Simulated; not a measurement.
# Au2Pd2Se8, LDA with spin-orbit coupling: a self-consistent calculation at fixed positions

Program: an electronic-structure code (development build), plane waves with its own PAW datasets. The cell is a known structure type with other elements put in, at an estimated volume. It was generated, and needn't be a real material.

## Input

Lengths are in Å, energies in eV and positions fractional. Keys for the starting density, mixing and convergence are left out.

```yaml
crystal:
  lattice:
    - [-2.852294, 0.0, 7.705337]
    - [0.0, 4.150982, 0.0]
    - [-8.296402, 0.0, 0.0]
  atoms:
    - { symbol: Au, position: [0.0, 0.0, 0.0] }
    - { symbol: Au, position: [0.5, 0.0, 0.5] }
    - { symbol: Pd, position: [0.25, 0.5182, 0.25] }
    - { symbol: Pd, position: [0.75, 0.4818, 0.75] }
    - { symbol: Se, position: [0.0003, 0.0278, 0.7011] }
    - { symbol: Se, position: [0.4997, 0.0278, 0.7989] }
    - { symbol: Se, position: [0.9997, 0.9722, 0.2989] }
    - { symbol: Se, position: [0.5003, 0.9722, 0.2011] }
    - { symbol: Se, position: [0.2366, 0.4045, 0.9545] }
    - { symbol: Se, position: [0.2634, 0.4045, 0.5455] }
    - { symbol: Se, position: [0.7634, 0.5955, 0.0455] }
    - { symbol: Se, position: [0.7366, 0.5955, 0.4545] }
kpoints:
  mp_grid: { grid: [3, 4, 3], shift: [0.0, 0.0, 0.0] }
magnetization:
  noncollinear: true
  spin_orbit: true
scf:
  occupations: { method: gaussian, width: 0.0449 }
hamiltonian:
  pseudopotentials: { kind: paw_fr }
  xc: lda
basis:
  ecutwfc: 420
```

## Result

- Free energy: -82563.0381 eV per cell, -6880.2532 eV per atom (its zero depends on the PAW datasets)
- Energy extrapolated to zero smearing: -82563.0323 eV per cell
- Valence electrons: 202
- k-points at the start of the run: 15
- Spin: spinor wavefunctions, with every site's spin moment under 0.01 μB

Electrons near each atom are the smooth valence density's integral over a sphere (radii in Å: Au 1.40, Pd 1.40, Se 1.40). The spheres may overlap, only waves up to 11 Å⁻¹ are summed, and the values aren't ionic charges.

| Atom | Electrons |
|---|---|
| Au 1 | 18.01 |
| Au 2 | 18.01 |
| Pd 3 | 17.18 |
| Pd 4 | 17.18 |
| Se 5 | 14.87 |
| Se 6 | 14.87 |
| Se 7 | 14.87 |
| Se 8 | 14.87 |
| Se 9 | 14.93 |
| Se 10 | 14.93 |
| Se 11 | 14.93 |
| Se 12 | 14.93 |

Long-wave Fourier components of the smooth valence density, as its integral over the cell times exp(-iG·r), in electrons:

| h k l | d, Å | Re | Im |
|---|---|---|---|
| 1 0 1 | 6.776 | 4.94 | 0.00 |
| 1 0 -1 | 4.717 | 33.4 | 0.00 |
| 0 1 0 | 4.151 | 8.93 | 0.00 |
| 0 0 2 | 3.890 | 1.68 | 0.00 |
| 2 0 0 | 3.853 | 1.18 | 0.00 |
| 0 1 1 | 3.662 | 18.6 | 0.00 |
| 0 1 -1 | 3.662 | -18.6 | 0.00 |
| 1 1 0 | 3.654 | -24.0 | 0.00 |
| 1 -1 0 | 3.654 | 24.0 | 0.00 |
| 1 1 1 | 3.540 | 24.0 | 0.00 |
| 1 -1 1 | 3.540 | 24.0 | 0.00 |
| 2 0 2 | 3.388 | -21.2 | 0.00 |
| 1 1 -1 | 3.116 | -5.56 | 0.00 |
| 1 -1 -1 | 3.116 | -5.56 | 0.00 |

This state isn't known to be the ground state.
